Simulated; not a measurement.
# GaMn3C, r2SCAN +U: a self-consistent calculation at fixed positions

Program: an electronic-structure code (development build), plane waves with its own PAW datasets. The cell is strained, with displaced atoms. It was generated, and needn't be a real material.

## Input

Lengths are in Å, energies in eV and positions fractional. Keys for the starting density, mixing and convergence are left out.

```yaml
crystal:
  lattice:
    - [3.805314, -0.061309, 0.010124]
    - [-0.061309, 3.778006, 0.05363]
    - [0.010124, 0.05363, 3.866505]
  atoms:
    - { symbol: Ga, position: [0.990408, 0.995873, 0.979647] }
    - { symbol: Mn, position: [0.015264, 0.504026, 0.513371] }
    - { symbol: Mn, position: [0.460662, 0.027166, 0.481441] }
    - { symbol: Mn, position: [0.507725, 0.490348, 0.967811] }
    - { symbol: C, position: [0.446671, 0.47698, 0.504932] }
kpoints:
  mp_grid: { grid: [5, 5, 5], shift: [0.5, 0.5, 0.5] }
magnetization:
  spin_polarized: false
scf:
  occupations: { method: fermi_dirac }
  lower_state_search: "off"
hamiltonian:
  pseudopotentials: { kind: paw }
  xc: r2scan
  hubbard:
    projectors: all-electron-ortho-atomic
    sites: [{ species: C, l: p, u_eff: 1.58 }]
basis:
  ecutwfc: 500
```

## Result

- Free energy: -15750.4256 eV per cell, -3150.0851 eV per atom (its zero depends on the PAW datasets)
- Energy extrapolated to zero smearing: -15750.3171 eV per cell
- Valence electrons: 62
- k-points at the start of the run: 63
- Spin: not polarised

Electrons near each atom are the smooth valence density's integral over a sphere (radii in Å: Ga 1.40, Mn 1.40, C 1.06). The spheres may overlap, only waves up to 11 Å⁻¹ are summed, and the values aren't ionic charges.

| Atom | Electrons |
|---|---|
| Ga 1 | 12.30 |
| Mn 2 | 15.53 |
| Mn 3 | 15.44 |
| Mn 4 | 15.25 |
| C 5 | 4.77 |

Eigenvalues of the Hubbard occupation matrices (for one spin):

- C 5 2p: 0.56 0.58 0.58

Long-wave Fourier components of the smooth valence density, as its integral over the cell times exp(-iG·r), in electrons:

| h k l | d, Å | Re | Im |
|---|---|---|---|
| 0 0 1 | 3.865 | -4.75 | 3.44 |
| 1 0 0 | 3.804 | -4.03 | -3.82 |
| 0 1 0 | 3.775 | -4.59 | -2.60 |
| 0 1 1 | 2.740 | 1.14 | -1.53 |
| 1 -1 0 | 2.724 | 1.73 | -3.66 |
| 1 0 1 | 2.719 | 0.32 | 6.05 |
| 1 0 -1 | 2.703 | 1.02 | 4.08 |
| 0 1 -1 | 2.664 | 1.36 | 4.25 |
| 1 1 0 | 2.637 | 0.76 | 2.31 |
| 1 -1 -1 | 2.244 | 30.2 | -1.05 |
| 1 -1 1 | 2.210 | 29.2 | 4.64 |
| 1 1 1 | 2.203 | 29.9 | 2.50 |
| 1 1 -1 | 2.155 | 29.9 | -3.25 |
| 0 0 2 | 1.933 | 28.4 | 4.93 |

This state isn't known to be the ground state.
